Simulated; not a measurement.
# YB2V3, HSE06: a self-consistent calculation at fixed positions

Program: an electronic-structure code (development build), plane waves with its own PAW datasets. The cell is a known structure type with other elements put in, at an estimated volume. It was generated, and needn't be a real material.

## Input

Lengths are in Å, energies in eV and positions fractional. Keys for the starting density, mixing and convergence are left out.

```yaml
crystal:
  lattice:
    - [5.49254214, 0.0, 0.0]
    - [-2.74627057, 4.75668556, 0.0]
    - [0.0, 0.0, 3.03437661]
  atoms:
    - { symbol: "Y", position: [0.0, 0.0, 0.0] }
    - { symbol: B, position: [0.3333, 0.6667, 0.0] }
    - { symbol: B, position: [0.6666, 0.3333, 0.0] }
    - { symbol: V, position: [0.5, 0.0, 0.5], spin: 2.0 }
    - { symbol: V, position: [0.5, 0.5, 0.5], spin: -2.0 }
    - { symbol: V, position: [0.0, 0.5, 0.5], spin: 2.0 }
kpoints:
  mp_grid: { grid: [4, 4, 6], shift: [0, 0, 0] }
magnetization:
  spin_polarized: true
scf:
  occupations: { method: gaussian, width: 0.2578 }
hamiltonian:
  pseudopotentials: { kind: paw }
  xc: hse06
basis:
  ecutwfc: 420
```

## Result

- Free energy: -12897.7696 eV per cell, -2149.6283 eV per atom (its zero depends on the PAW datasets)
- Energy extrapolated to zero smearing: -12897.7265 eV per cell
- Valence electrons: 56
- k-points at the start of the run: 40
- Spin: collinear
- Total spin moment of the cell: about 0.3 μB

Electrons near each atom are the smooth valence density's integral over a sphere (radii in Å: Y 1.40, B 1.15, V 1.40). The spheres may overlap, only waves up to 11 Å⁻¹ are summed, and the values aren't ionic charges. The spin moments are the program's own, from other spheres that don't overlap.

| Atom | Electrons | Spin moment, μB |
|---|---|---|
| Y 1 | 8.99 | 0.01 |
| B 2 | 3.09 | -0.01 |
| B 3 | 3.09 | -0.01 |
| V 4 | 12.53 | 0.40 |
| V 5 | 12.54 | -0.60 |
| V 6 | 12.53 | 0.40 |

Long-wave Fourier components of the smooth valence density, as its integral over the cell times exp(-iG·r), in electrons:

| h k l | d, Å | Re | Im |
|---|---|---|---|
| 0 1 0 | 4.757 | -5.09 | 0.00 |
| 1 0 0 | 4.757 | -5.09 | 0.00 |
| 1 -1 0 | 4.757 | -5.09 | 0.00 |
| 0 0 1 | 3.034 | -17.1 | 0.00 |
| 1 1 0 | 2.746 | -0.45 | 0.00 |
| 1 -2 0 | 2.746 | -0.50 | 0.00 |
| 2 -1 0 | 2.746 | -0.50 | 0.00 |
| 0 1 1 | 2.558 | 10.5 | 0.00 |
| 0 1 -1 | 2.558 | 10.5 | 0.00 |
| 1 0 1 | 2.558 | 10.5 | 0.00 |
| 1 0 -1 | 2.558 | 10.5 | 0.00 |
| 1 -1 1 | 2.558 | 10.5 | 0.00 |
| 1 -1 -1 | 2.558 | 10.5 | 0.00 |
| 0 2 0 | 2.378 | 23.2 | 0.00 |

This state isn't known to be the ground state.
